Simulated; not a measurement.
# Lu6MoOs2, r2SCAN: a self-consistent calculation at fixed positions

Program: an electronic-structure code (development build), plane waves with its own PAW datasets. The cell is a known structure type with other elements put in, then strained and with its atoms displaced. It was generated, and needn't be a real material.

## Input

Lengths are in Å, energies in eV and positions fractional. Keys for the starting density, mixing and convergence are left out.

```yaml
crystal:
  lattice:
    - [3.817937, 6.653257, 0.015487]
    - [-3.779502, 6.631067, -0.016718]
    - [0.017302, -0.000382, 4.063264]
  atoms:
    - { symbol: Lu, position: [0.243734, 0.744185, 0.984055] }
    - { symbol: Lu, position: [0.727927, 0.020702, 0.014042] }
    - { symbol: Lu, position: [0.031895, 0.24043, 0.997959] }
    - { symbol: Mo, position: [0.965349, 0.03923, 0.488493] }
    - { symbol: Lu, position: [0.617516, 0.40233, 0.523385] }
    - { symbol: Lu, position: [0.380682, 0.003155, 0.509393] }
    - { symbol: Lu, position: [0.014068, 0.586147, 0.51131] }
    - { symbol: Os, position: [0.296458, 0.368334, 0.008667] }
    - { symbol: Os, position: [0.646, 0.659222, 0.982674] }
kpoints:
  mp_grid: { grid: [3, 3, 5], shift: [0.0, 0.0, 0.0] }
magnetization:
  spin_polarized: false
scf:
  occupations: { method: fermi_dirac }
  lower_state_search: "off"
hamiltonian:
  pseudopotentials: { kind: paw }
  xc: r2scan
basis:
  ecutwfc: 500
```

## Result

- Free energy: -116224.5247 eV per cell, -12913.8361 eV per atom (its zero depends on the PAW datasets)
- Energy extrapolated to zero smearing: -116224.4260 eV per cell
- Valence electrons: 196
- k-points at the start of the run: 23
- Spin: not polarised

Electrons near each atom are the smooth valence density's integral over a sphere (radii in Å: Lu 1.40, Mo 1.40, Os 1.40). The spheres may overlap, only waves up to 11 Å⁻¹ are summed, and the values aren't ionic charges.

| Atom | Electrons |
|---|---|
| Lu 1 | 23.09 |
| Lu 2 | 23.01 |
| Lu 3 | 23.23 |
| Mo 4 | 12.97 |
| Lu 5 | 22.98 |
| Lu 6 | 22.85 |
| Lu 7 | 22.91 |
| Os 8 | 14.95 |
| Os 9 | 14.78 |

Long-wave Fourier components of the smooth valence density, as its integral over the cell times exp(-iG·r), in electrons:

| h k l | d, Å | Re | Im |
|---|---|---|---|
| 1 1 0 | 6.642 | 6.86 | -4.20 |
| 1 0 0 | 6.611 | 8.62 | -6.62 |
| 0 1 0 | 6.578 | 2.38 | -6.28 |
| 0 0 1 | 4.063 | 13.6 | 5.96 |
| 2 1 0 | 3.835 | -17.7 | 14.5 |
| 1 2 0 | 3.816 | -12.1 | -1.97 |
| 1 -1 0 | 3.799 | -16.7 | 6.78 |
| 1 0 1 | 3.473 | 8.28 | -7.86 |
| 0 1 -1 | 3.469 | 12.3 | 6.99 |
| 1 1 -1 | 3.466 | 4.85 | 2.78 |
| 1 1 1 | 3.466 | 12.0 | 6.56 |
| 1 0 -1 | 3.450 | 5.84 | -3.55 |
| 0 1 1 | 3.445 | 7.36 | -2.61 |
| 2 2 0 | 3.321 | 3.45 | 0.74 |

This state isn't known to be the ground state.
